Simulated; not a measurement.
# Ta6Si2C4, r2SCAN: a self-consistent calculation at fixed positions

Program: an electronic-structure code (development build), plane waves with its own PAW datasets. The cell is a known structure type with other elements put in, at an estimated volume. It was generated, and needn't be a real material.

## Input

Lengths are in Å, energies in eV and positions fractional. Keys for the starting density, mixing and convergence are left out.

```yaml
crystal:
  lattice:
    - [1.588423, 2.751227, 0.0]
    - [-1.588423, 2.751227, 0.0]
    - [0.0, 0.0, 18.311419]
  atoms:
    - { symbol: Ta, position: [0.0, 0.0, 0.0] }
    - { symbol: Ta, position: [0.0, 0.0, 0.5] }
    - { symbol: Ta, position: [0.66667, 0.66666, 0.1355] }
    - { symbol: Ta, position: [0.33334, 0.33333, 0.6355] }
    - { symbol: Ta, position: [0.66667, 0.66666, 0.3645] }
    - { symbol: Ta, position: [0.33333, 0.33333, 0.8645] }
    - { symbol: Si, position: [0.0, 0.0, 0.25] }
    - { symbol: Si, position: [0.0, 0.0, 0.75] }
    - { symbol: C, position: [0.33333, 0.33334, 0.0722] }
    - { symbol: C, position: [0.66666, 0.66667, 0.5722] }
    - { symbol: C, position: [0.33333, 0.33334, 0.4278] }
    - { symbol: C, position: [0.66667, 0.66667, 0.9278] }
kpoints:
  mp_grid: { grid: [6, 6, 1], shift: [0.0, 0.0, 0.0] }
magnetization:
  spin_polarized: false
scf:
  occupations: { method: fermi_dirac }
  lower_state_search: "off"
hamiltonian:
  pseudopotentials: { kind: paw }
  xc: r2scan
basis:
  ecutwfc: 500
```

## Result

- Free energy: -61957.3739 eV per cell, -5163.1145 eV per atom (its zero depends on the PAW datasets)
- Energy extrapolated to zero smearing: -61957.3006 eV per cell
- Valence electrons: 102
- k-points at the start of the run: 7
- Spin: not polarised

Electrons near each atom are the smooth valence density's integral over a sphere (radii in Å: Ta 1.40, Si 1.40, C 1.06). The spheres may overlap, only waves up to 11 Å⁻¹ are summed, and the values aren't ionic charges.

| Atom | Electrons |
|---|---|
| Ta 1 | 11.50 |
| Ta 2 | 11.50 |
| Ta 3 | 11.46 |
| Ta 4 | 11.46 |
| Ta 5 | 11.46 |
| Ta 6 | 11.46 |
| Si 7 | 3.34 |
| Si 8 | 3.34 |
| C 9 | 4.12 |
| C 10 | 4.12 |
| C 11 | 4.12 |
| C 12 | 4.12 |

Long-wave Fourier components of the smooth valence density, as its integral over the cell times exp(-iG·r), in electrons:

| h k l | d, Å | Re | Im |
|---|---|---|---|
| 0 0 2 | 9.156 | 19.9 | 0.00 |
| 0 0 4 | 4.578 | -16.1 | 0.00 |
| 0 0 6 | 3.052 | 12.5 | 0.00 |
| 1 1 0 | 2.751 | -2.81 | 0.00 |
| 0 1 0 | 2.751 | -2.81 | 0.00 |
| 1 0 0 | 2.751 | -2.81 | 0.00 |
| 1 1 1 | 2.721 | -11.8 | 0.00 |
| 1 1 -1 | 2.721 | 11.8 | 0.00 |
| 0 1 1 | 2.721 | 11.8 | 0.00 |
| 0 1 -1 | 2.721 | -11.8 | 0.00 |
| 1 0 1 | 2.721 | 11.8 | 0.00 |
| 1 0 -1 | 2.721 | -11.8 | 0.00 |
| 0 1 2 | 2.635 | 8.63 | 0.00 |
| 0 1 -2 | 2.635 | 8.63 | 0.00 |

This state isn't known to be the ground state.
